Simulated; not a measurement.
# Al4Ti2, PBE: a self-consistent calculation at fixed positions

Program: an electronic-structure code (development build), plane waves with its own PAW datasets. The cell is strained, with displaced atoms. It was generated, and needn't be a real material.

## Input

Lengths are in Å, energies in eV and positions fractional. Keys for the starting density, mixing and convergence are left out.

```yaml
crystal:
  lattice:
    - [-0.017982, 4.00483, 0.003057]
    - [6.158324, -2.02988, 0.009572]
    - [-0.0074, -0.003113, -4.080579]
  atoms:
    - { symbol: Al, position: [0.996058, 0.000463, 0.990104] }
    - { symbol: Al, position: [0.1727, 0.345914, 0.503695] }
    - { symbol: Al, position: [0.811465, 0.638789, 0.50037] }
    - { symbol: Ti, position: [0.357775, 0.70604, 0.991284] }
    - { symbol: Ti, position: [0.635937, 0.283782, 0.00352] }
    - { symbol: Al, position: [0.493623, 0.986612, 0.507396] }
kpoints:
  mp_grid: { grid: [5, 3, 5], shift: [0.5, 0.0, 0.5] }
magnetization:
  spin_polarized: false
scf:
  occupations: { method: fermi_dirac, width: 0.0397 }
  lower_state_search: "off"
hamiltonian:
  pseudopotentials: { kind: paw }
  xc: pbe
basis:
  ecutwfc: 420
```

## Result

- Free energy: -7151.6273 eV per cell, -1191.9379 eV per atom (its zero depends on the PAW datasets)
- Energy extrapolated to zero smearing: -7151.6215 eV per cell
- Valence electrons: 36
- k-points at the start of the run: 38
- Spin: not polarised

Electrons near each atom are the smooth valence density's integral over a sphere (radii in Å: Al 1.40, Ti 1.40). The spheres may overlap, only waves up to 11 Å⁻¹ are summed, and the values aren't ionic charges.

| Atom | Electrons |
|---|---|
| Al 1 | 2.30 |
| Al 2 | 2.17 |
| Al 3 | 2.17 |
| Ti 4 | 10.90 |
| Ti 5 | 10.89 |
| Al 6 | 2.28 |

Long-wave Fourier components of the smooth valence density, as its integral over the cell times exp(-iG·r), in electrons:

| h k l | d, Å | Re | Im |
|---|---|---|---|
| 0 1 0 | 6.149 | -3.43 | -0.11 |
| 0 0 1 | 4.081 | 15.4 | 0.48 |
| 1 -1 0 | 3.818 | -9.16 | 0.21 |
| 1 0 0 | 3.798 | -10.2 | -0.19 |
| 0 1 -1 | 3.406 | -2.21 | -0.15 |
| 0 1 1 | 3.394 | -3.41 | -0.16 |
| 0 2 0 | 3.075 | -12.2 | -0.77 |
| 1 -2 0 | 2.878 | 12.1 | -0.46 |
| 1 1 0 | 2.852 | 11.6 | 0.51 |
| 1 -1 -1 | 2.788 | -7.19 | 0.21 |
| 1 -1 1 | 2.787 | -8.07 | -0.04 |
| 1 0 -1 | 2.784 | -8.75 | -0.02 |
| 1 0 1 | 2.776 | -7.90 | -0.29 |
| 0 2 -1 | 2.460 | -10.8 | -0.55 |

This state isn't known to be the ground state.
